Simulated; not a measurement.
# Mg2B8Os6, PBE: a self-consistent calculation at fixed positions

Program: an electronic-structure code (development build), plane waves with its own PAW datasets. The cell is a slab in vacuum. It was generated, and needn't be a real material.

## Input

Lengths are in Å, energies in eV and positions fractional. Keys for the starting density, mixing and convergence are left out.

```yaml
crystal:
  lattice:
    - [9.840528, 0.0, 0.0]
    - [-0.038712, -6.161555, 0.0]
    - [0.0, 0.0, 14.925227]
  atoms:
    - { symbol: Mg, position: [0.001509, 0.00508, 0.040369] }
    - { symbol: Mg, position: [0.485046, 0.011345, 0.0356] }
    - { symbol: B, position: [0.912585, 0.75852, 0.160732] }
    - { symbol: B, position: [0.382787, 0.357076, 0.120708] }
    - { symbol: B, position: [0.096353, 0.358033, 0.124468] }
    - { symbol: B, position: [0.621202, 0.770501, 0.166167] }
    - { symbol: B, position: [0.725323, 0.227141, 0.010204] }
    - { symbol: B, position: [0.256231, 0.808766, 0.064054] }
    - { symbol: Os, position: [0.748189, 0.07707, 0.148524] }
    - { symbol: Os, position: [0.220767, 0.092475, 0.12592] }
    - { symbol: B, position: [0.759166, 0.753968, 0.07092] }
    - { symbol: B, position: [0.264944, 0.327802, 0.021401] }
    - { symbol: Os, position: [0.406321, 0.682125, 0.167273] }
    - { symbol: Os, position: [0.898221, 0.464951, 0.095935] }
    - { symbol: Os, position: [0.623669, 0.493603, 0.093075] }
    - { symbol: Os, position: [0.091151, 0.727472, 0.152071] }
kpoints:
  mp_grid: { grid: [2, 3, 1], shift: [0.0, 0.0, 0.0] }
magnetization:
  spin_polarized: false
scf:
  occupations: { method: fermi_dirac }
  lower_state_search: "off"
hamiltonian:
  pseudopotentials: { kind: paw }
  xc: pbe
basis:
  ecutwfc: 420
```

## Result

- Free energy: -73379.9409 eV per cell, -4586.2463 eV per atom (its zero depends on the PAW datasets)
- Energy extrapolated to zero smearing: -73379.7518 eV per cell
- Valence electrons: 140
- k-points at the start of the run: 4
- Spin: not polarised

Electrons near each atom are the smooth valence density's integral over a sphere (radii in Å: Mg 1.40, B 1.15, Os 1.40). The spheres may overlap, only waves up to 11 Å⁻¹ are summed, and the values aren't ionic charges.

| Atom | Electrons |
|---|---|
| Mg 1 | 9.01 |
| Mg 2 | 8.73 |
| B 3 | 3.49 |
| B 4 | 2.71 |
| B 5 | 2.89 |
| B 6 | 2.94 |
| B 7 | 2.40 |
| B 8 | 2.87 |
| Os 9 | 14.61 |
| Os 10 | 15.20 |
| B 11 | 2.83 |
| B 12 | 2.41 |
| Os 13 | 14.75 |
| Os 14 | 14.96 |
| Os 15 | 14.94 |
| Os 16 | 15.31 |

Long-wave Fourier components of the smooth valence density, as its integral over the cell times exp(-iG·r), in electrons:

| h k l | d, Å | Re | Im |
|---|---|---|---|
| 0 0 1 | 14.925 | 100 | -84.1 |
| 1 0 0 | 9.840 | 4.10 | 2.26 |
| 1 0 1 | 8.215 | 2.35 | 1.14 |
| 1 0 -1 | 8.215 | 4.76 | 7.00 |
| 0 0 2 | 7.463 | 16.8 | -105 |
| 0 1 0 | 6.162 | 3.66 | 8.89 |
| 1 0 2 | 5.946 | 2.65 | 0.98 |
| 1 0 -2 | 5.946 | -0.37 | 12.4 |
| 0 1 1 | 5.695 | 15.9 | 1.51 |
| 0 1 -1 | 5.695 | -8.22 | -0.17 |
| 1 -1 0 | 5.237 | -5.94 | -9.20 |
| 1 1 0 | 5.208 | 13.4 | -11.2 |
| 0 0 3 | 4.975 | -41.1 | -62.3 |
| 1 -1 1 | 4.942 | -4.68 | -6.25 |

This state isn't known to be the ground state.
